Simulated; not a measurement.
# Ti2O2, PBE +U: a self-consistent calculation at fixed positions

Program: an electronic-structure code (development build), plane waves with its own PAW datasets. The cell is a known structure type with other elements put in, at an estimated volume. It was generated, and needn't be a real material.

## Input

Lengths are in Å, energies in eV and positions fractional. Keys for the starting density, mixing and convergence are left out.

```yaml
crystal:
  lattice:
    - [4.64314395, 2.32157197, 2.32157197]
    - [2.32157197, 4.64314395, 2.32157197]
    - [2.32157197, 2.32157197, 4.64314395]
  atoms:
    - { symbol: Ti, position: [0.0, 0.0, 0.0], spin: 1.0 }
    - { symbol: Ti, position: [0.5, 0.5, 0.5], spin: 1.0 }
    - { symbol: O, position: [0.25, 0.25, 0.25] }
    - { symbol: O, position: [0.75, 0.75, 0.75] }
kpoints:
  mp_grid: { grid: [6, 6, 6], shift: [0.0, 0.0, 0.0] }
magnetization:
  spin_polarized: true
scf:
  occupations: { method: fermi_dirac, width: 0.0196 }
hamiltonian:
  pseudopotentials: { kind: paw }
  xc: pbe
  hubbard:
    sites: [{ species: Ti, l: d, u_eff: 1.05 }]
    projectors: all-electron-ortho-atomic
basis:
  ecutwfc: 420
```

## Result

- Free energy: -6135.5688 eV per cell, -1533.8922 eV per atom (its zero depends on the PAW datasets)
- Energy extrapolated to zero smearing: -6135.5662 eV per cell
- Valence electrons: 36
- k-points at the start of the run: 112 (the crystal's symmetry wasn't imposed)
- Spin: collinear
- Total spin moment of the cell: about 0.0 μB

Electrons near each atom are the smooth valence density's integral over a sphere (radii in Å: Ti 1.40, O 0.95). The spheres may overlap, only waves up to 11 Å⁻¹ are summed, and the values aren't ionic charges. The spin moments are the program's own, from other spheres that don't overlap.

| Atom | Electrons | Spin moment, μB |
|---|---|---|
| Ti 1 | 10.77 | 1.20 |
| Ti 2 | 10.77 | -1.20 |
| O 3 | 5.64 | 0.00 |
| O 4 | 5.64 | 0.00 |

Long-wave Fourier components of the smooth valence density, as its integral over the cell times exp(-iG·r), in electrons:

| h k l | d, Å | Re | Im |
|---|---|---|---|
| 0 1 1 | 2.681 | 5.10 | 0.00 |
| 1 0 1 | 2.681 | 5.10 | 0.00 |
| 1 1 0 | 2.681 | 5.10 | 0.00 |
| 2 2 2 | 2.681 | 5.10 | 0.00 |
| 1 1 2 | 2.322 | 18.8 | 0.00 |
| 1 2 1 | 2.322 | 18.8 | 0.00 |
| 2 1 1 | 2.322 | 18.8 | 0.00 |
| 0 1 -1 | 1.642 | 11.6 | 0.00 |
| 1 0 -1 | 1.642 | 11.6 | 0.00 |
| 1 -1 0 | 1.642 | 11.6 | 0.00 |
| 2 3 3 | 1.642 | 11.5 | 0.00 |
| 3 2 3 | 1.642 | 11.5 | 0.00 |
| 3 3 2 | 1.642 | 11.5 | 0.00 |
| 0 0 2 | 1.400 | 2.19 | 0.00 |

This state isn't known to be the ground state.
